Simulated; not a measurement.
# BaSbAg2Se4, r2SCAN: a self-consistent calculation at fixed positions

Program: an electronic-structure code (development build), plane waves with its own PAW datasets. The cell is a known structure type with other elements put in, at an estimated volume. It was generated, and needn't be a real material.

## Input

Lengths are in Å, energies in eV and positions fractional. Keys for the starting density, mixing and convergence are left out.

```yaml
crystal:
  lattice:
    - [-3.547549, 3.739001, 4.156856]
    - [3.547549, -3.739001, 4.156856]
    - [3.547549, 3.739001, -4.156856]
  atoms:
    - { symbol: Ba, position: [0.0, 0.0, 0.0] }
    - { symbol: Sb, position: [0.5, 0.5, 0.0] }
    - { symbol: Ag, position: [0.69269, 0.19269, 0.5] }
    - { symbol: Ag, position: [0.30731, 0.80731, 0.5] }
    - { symbol: Se, position: [0.52386, 0.53313, 0.40103] }
    - { symbol: Se, position: [0.1321, 0.12283, 0.59897] }
    - { symbol: Se, position: [0.47614, 0.87717, 0.00927] }
    - { symbol: Se, position: [0.8679, 0.46687, 0.99073] }
kpoints:
  mp_grid: { grid: [3, 4, 4], shift: [0.5, 0.5, 0.0] }
magnetization:
  spin_polarized: false
scf:
  occupations: { method: fermi_dirac }
  lower_state_search: "off"
hamiltonian:
  pseudopotentials: { kind: paw }
  xc: r2scan
basis:
  ecutwfc: 500
```

## Result

- Free energy: -49589.2825 eV per cell, -6198.6603 eV per atom (its zero depends on the PAW datasets)
- Energy extrapolated to zero smearing: -49589.2228 eV per cell
- Valence electrons: 127
- k-points at the start of the run: 24
- Spin: not polarised

Electrons near each atom are the smooth valence density's integral over a sphere (radii in Å: Ba 1.40, Sb 1.40, Ag 1.40, Se 1.40). The spheres may overlap, only waves up to 11 Å⁻¹ are summed, and the values aren't ionic charges.

| Atom | Electrons |
|---|---|
| Ba 1 | 7.30 |
| Sb 2 | 13.21 |
| Ag 3 | 18.02 |
| Ag 4 | 18.02 |
| Se 5 | 15.12 |
| Se 6 | 15.12 |
| Se 7 | 15.12 |
| Se 8 | 15.12 |

Long-wave Fourier components of the smooth valence density, as its integral over the cell times exp(-iG·r), in electrons:

| h k l | d, Å | Re | Im |
|---|---|---|---|
| 0 1 -1 | 5.560 | -26.1 | 0.00 |
| 1 0 0 | 5.560 | -26.1 | 0.00 |
| 0 1 0 | 5.397 | -1.18 | 0.00 |
| 1 0 -1 | 5.397 | -1.18 | 0.00 |
| 0 0 1 | 5.147 | -9.01 | 0.00 |
| 1 -1 0 | 5.147 | -9.01 | 0.00 |
| 1 1 -1 | 4.157 | -35.3 | 0.00 |
| 1 -1 1 | 3.739 | 5.46 | 0.00 |
| 1 -1 -1 | 3.547 | 1.75 | 0.00 |
| 0 2 -1 | 3.234 | 30.8 | 34.4 |
| 1 1 0 | 3.234 | 30.8 | -34.4 |
| 1 1 -2 | 3.234 | 30.8 | -34.4 |
| 2 0 -1 | 3.234 | 30.8 | 34.4 |
| 0 1 -2 | 3.074 | 8.18 | 23.7 |

This state isn't known to be the ground state.
